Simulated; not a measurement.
# Cu10Gd2, r2SCAN: a self-consistent calculation at fixed positions

Program: an electronic-structure code (development build), plane waves with its own PAW datasets. The cell matches entry 1524183 of the Crystallography Open Database, at 0.965 times its volume per atom.

## Input

Lengths are in Å, energies in eV and positions fractional. Keys for the starting density, mixing and convergence are left out.

```yaml
crystal:
  lattice:
    - [4.97596797, 0.0, 0.0]
    - [-4.97596797, 8.61862157, 0.0]
    - [0.0, 0.0, 4.05310179]
  atoms:
    - { symbol: Cu, position: [0.3333, 0.33335, 0.0], spin: 1.0 }
    - { symbol: Cu, position: [0.3333, 0.83335, 0.0], spin: 1.0 }
    - { symbol: Cu, position: [0.6666, 0.16665, 0.0], spin: 1.0 }
    - { symbol: Cu, position: [0.6666, 0.66665, 0.0], spin: 1.0 }
    - { symbol: Cu, position: [0.5, 0.0, 0.5], spin: 1.0 }
    - { symbol: Cu, position: [0.5, 0.5, 0.5], spin: 1.0 }
    - { symbol: Cu, position: [0.5, 0.25, 0.5], spin: 1.0 }
    - { symbol: Cu, position: [0.5, 0.75, 0.5], spin: 1.0 }
    - { symbol: Cu, position: [0.0, 0.25, 0.5], spin: 1.0 }
    - { symbol: Cu, position: [0.0, 0.75, 0.5], spin: 1.0 }
    - { symbol: Gd, position: [0.0, 0.0, 0.0], spin: 7.0 }
    - { symbol: Gd, position: [0.0, 0.5, 0.0], spin: 7.0 }
kpoints:
  mp_grid: { grid: [4, 2, 5], shift: [0.0, 0.5, 0.5] }
magnetization:
  spin_polarized: true
scf:
  occupations: { method: gaussian, width: 0.1863 }
  lower_state_search: "off"
hamiltonian:
  pseudopotentials: { kind: paw }
  xc: r2scan
basis:
  ecutwfc: 500
```

## Result

- Free energy: -85006.9256 eV per cell, -7083.9105 eV per atom (its zero depends on the PAW datasets)
- Energy extrapolated to zero smearing: -85006.8739 eV per cell
- Valence electrons: 226
- k-points at the start of the run: 20 (the crystal's symmetry wasn't imposed)
- Spin: collinear

Electrons near each atom are the smooth valence density's integral over a sphere (radii in Å: Cu 1.40, Gd 1.40). The spheres may overlap, only waves up to 11 Å⁻¹ are summed, and the values aren't ionic charges. The spin moments are the program's own, from other spheres that don't overlap.

| Atom | Electrons | Spin moment, μB |
|---|---|---|
| Cu 1 | 18.84 | 0.02 |
| Cu 2 | 18.84 | 0.02 |
| Cu 3 | 18.84 | 0.02 |
| Cu 4 | 18.84 | 0.02 |
| Cu 5 | 18.95 | 0.01 |
| Cu 6 | 18.95 | 0.01 |
| Cu 7 | 18.94 | 0.03 |
| Cu 8 | 18.94 | 0.03 |
| Cu 9 | 18.94 | 0.03 |
| Cu 10 | 18.94 | 0.03 |
| Gd 11 | 15.67 | 7.10 |
| Gd 12 | 15.67 | 7.10 |

Long-wave Fourier components of the smooth valence density, as its integral over the cell times exp(-iG·r), in electrons:

| h k l | d, Å | Re | Im |
|---|---|---|---|
| 1 0 0 | 4.309 | -39.7 | -0.01 |
| 1 -2 0 | 4.309 | -39.7 | -0.01 |
| 0 2 0 | 4.309 | -39.7 | 0.00 |
| 0 0 1 | 4.053 | -6.81 | 0.00 |
| 1 0 1 | 2.952 | 20.5 | -0.01 |
| 1 0 -1 | 2.952 | 20.5 | -0.01 |
| 1 -2 1 | 2.952 | 20.5 | -0.01 |
| 1 -2 -1 | 2.952 | 20.5 | -0.01 |
| 0 2 1 | 2.952 | 20.5 | 0.00 |
| 0 2 -1 | 2.952 | 20.5 | 0.00 |
| 2 -2 0 | 2.488 | 43.6 | 0.03 |
| 1 2 0 | 2.488 | 43.6 | 0.02 |
| 1 -4 0 | 2.488 | 43.6 | 0.02 |
| 2 0 0 | 2.155 | 62.5 | -0.02 |

This state isn't known to be the ground state.
